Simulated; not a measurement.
# Ta6Al2C4, PBE +U: a self-consistent calculation at fixed positions

Program: an electronic-structure code (development build), plane waves with its own PAW datasets. The cell is strained, with displaced atoms. It was generated, and needn't be a real material.

## Input

Lengths are in Å, energies in eV and positions fractional. Keys for the starting density, mixing and convergence are left out.

```yaml
crystal:
  lattice:
    - [1.575186, 2.749961, -0.023725]
    - [-1.489126, 2.700274, 0.00961]
    - [-0.206431, -0.050467, 18.963539]
  atoms:
    - { symbol: Ta, position: [0.295207, 0.356643, 0.132952] }
    - { symbol: Ta, position: [0.654662, 0.682862, 0.629811] }
    - { symbol: Ta, position: [0.331833, 0.326376, 0.358856] }
    - { symbol: Ta, position: [0.677288, 0.671994, 0.867861] }
    - { symbol: Ta, position: [0.992498, 0.997939, 0.498773] }
    - { symbol: Ta, position: [0.978212, 0.026949, 0.997898] }
    - { symbol: Al, position: [0.005847, 0.003679, 0.752399] }
    - { symbol: Al, position: [0.995263, 0.006225, 0.249729] }
    - { symbol: C, position: [0.660123, 0.65223, 0.06582] }
    - { symbol: C, position: [0.380063, 0.294394, 0.569778] }
    - { symbol: C, position: [0.684484, 0.64858, 0.435619] }
    - { symbol: C, position: [0.317137, 0.318214, 0.933635] }
kpoints:
  mp_grid: { grid: [7, 7, 1], shift: [0.0, 0.5, 0.5] }
magnetization:
  spin_polarized: false
scf:
  occupations: { method: fermi_dirac }
  lower_state_search: "off"
hamiltonian:
  pseudopotentials: { kind: paw }
  xc: pbe
  hubbard:
    projectors: all-electron-ortho-atomic
    sites: [{ species: Ta, l: d, u_eff: 4.51 }]
basis:
  ecutwfc: 420
```

## Result

- Free energy: -61645.9138 eV per cell, -5137.1595 eV per atom (its zero depends on the PAW datasets)
- Energy extrapolated to zero smearing: -61645.8796 eV per cell
- Valence electrons: 100
- k-points at the start of the run: 25
- Spin: not polarised

Electrons near each atom are the smooth valence density's integral over a sphere (radii in Å: Ta 1.40, Al 1.40, C 1.06). The spheres may overlap, only waves up to 11 Å⁻¹ are summed, and the values aren't ionic charges.

| Atom | Electrons |
|---|---|
| Ta 1 | 11.42 |
| Ta 2 | 11.61 |
| Ta 3 | 11.29 |
| Ta 4 | 11.51 |
| Ta 5 | 11.71 |
| Ta 6 | 11.76 |
| Al 7 | 2.19 |
| Al 8 | 2.34 |
| C 9 | 4.18 |
| C 10 | 4.27 |
| C 11 | 4.12 |
| C 12 | 4.25 |

Eigenvalues of the Hubbard occupation matrices (for one spin):

- Ta 1 5d: 0.34 0.37 0.40 0.41 0.45
- Ta 2 5d: 0.34 0.36 0.39 0.42 0.49
- Ta 3 5d: 0.36 0.36 0.40 0.43 0.44
- Ta 4 5d: 0.35 0.37 0.40 0.44 0.45
- Ta 5 5d: 0.33 0.35 0.36 0.40 0.42
- Ta 6 5d: 0.33 0.36 0.37 0.40 0.41

Long-wave Fourier components of the smooth valence density, as the integral over the cell of the density times exp(-iG·r), in electrons:

| h k l | d, Å | Re | Im |
|---|---|---|---|
| 0 0 1 | 18.960 | 0.43 | -0.44 |
| 0 0 2 | 9.480 | 23.6 | 0.21 |
| 0 0 3 | 6.320 | 0.61 | 2.40 |
| 0 0 4 | 4.740 | -16.3 | -1.71 |
| 0 0 5 | 3.792 | -1.23 | 1.33 |
| 0 0 6 | 3.160 | 13.5 | 2.45 |
| 1 1 0 | 2.724 | -5.02 | -0.30 |
| 0 0 7 | 2.709 | -0.27 | -3.25 |
| 1 0 0 | 2.707 | -2.58 | 0.86 |
| 1 1 -1 | 2.698 | -11.7 | -0.57 |
| 1 1 1 | 2.695 | 10.5 | -0.61 |
| 1 0 -1 | 2.688 | 13.7 | 0.64 |
| 1 0 1 | 2.672 | -10.5 | -1.49 |
| 0 1 0 | 2.634 | -3.15 | -0.69 |

This state isn't known to be the ground state.
